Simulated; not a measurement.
# PbGeS4Li2, PBE: a self-consistent calculation at fixed positions

Program: an electronic-structure code (development build), plane waves with its own PAW datasets. The cell is strained, with displaced atoms. It was generated, and needn't be a real material.

## Input

Lengths are in Å, energies in eV and positions fractional. Keys for the starting density, mixing and convergence are left out.

```yaml
crystal:
  lattice:
    - [-3.142177, 3.175306, 3.727953]
    - [3.201142, -3.284144, 3.868988]
    - [3.183416, 3.325383, -3.819429]
  atoms:
    - { symbol: Pb, position: [0.009629, 0.003287, 0.964862] }
    - { symbol: Ge, position: [0.47143, 0.472264, 0.975933] }
    - { symbol: S, position: [0.45318, 0.460012, 0.582522] }
    - { symbol: S, position: [0.516608, 0.156403, 0.98051] }
    - { symbol: S, position: [0.85384, 0.883074, 0.388137] }
    - { symbol: S, position: [0.138438, 0.508605, 0.989923] }
    - { symbol: Li, position: [0.704521, 0.218489, 0.447357] }
    - { symbol: Li, position: [0.271016, 0.759498, 0.516157] }
kpoints:
  mp_grid: { grid: [4, 4, 4], shift: [0.0, 0.5, 0.5] }
magnetization:
  spin_polarized: false
scf:
  occupations: { method: fermi_dirac }
  lower_state_search: "off"
hamiltonian:
  pseudopotentials: { kind: paw }
  xc: pbe
basis:
  ecutwfc: 420
```

## Result

- Free energy: -20224.1985 eV per cell, -2528.0248 eV per atom (its zero depends on the PAW datasets)
- Energy extrapolated to zero smearing: -20224.1985 eV per cell
- Valence electrons: 58
- k-points at the start of the run: 32
- Spin: not polarised

Electrons near each atom are the smooth valence density's integral over a sphere (radii in Å: Pb 1.40, Ge 1.40, S 1.32, Li 1.40). The spheres may overlap, only waves up to 11 Å⁻¹ are summed, and the values aren't ionic charges.

| Atom | Electrons |
|---|---|
| Pb 1 | 11.82 |
| Ge 2 | 13.85 |
| S 3 | 5.39 |
| S 4 | 5.68 |
| S 5 | 5.34 |
| S 6 | 5.58 |
| Li 7 | 3.00 |
| Li 8 | 2.90 |

Long-wave Fourier components of the smooth valence density, as its integral over the cell times exp(-iG·r), in electrons:

| h k l | d, Å | Re | Im |
|---|---|---|---|
| 0 1 -1 | 5.008 | -4.79 | -3.32 |
| 0 1 0 | 4.925 | -3.38 | -3.80 |
| 1 0 0 | 4.869 | -5.07 | -3.48 |
| 1 0 -1 | 4.849 | -4.57 | -3.54 |
| 0 0 1 | 4.584 | 18.4 | 3.59 |
| 1 -1 0 | 4.524 | 20.0 | 0.44 |
| 1 1 -1 | 3.797 | 7.78 | -0.35 |
| 1 -1 1 | 3.249 | 13.0 | 2.00 |
| 1 -1 -1 | 3.192 | 12.1 | -3.76 |
| 0 2 -1 | 2.954 | 18.1 | -6.71 |
| 1 1 -2 | 2.937 | 20.0 | 4.62 |
| 1 1 0 | 2.912 | 18.7 | 11.4 |
| 2 0 -1 | 2.865 | 19.1 | -7.91 |
| 0 1 -2 | 2.735 | -4.38 | -7.02 |

This state isn't known to be the ground state.
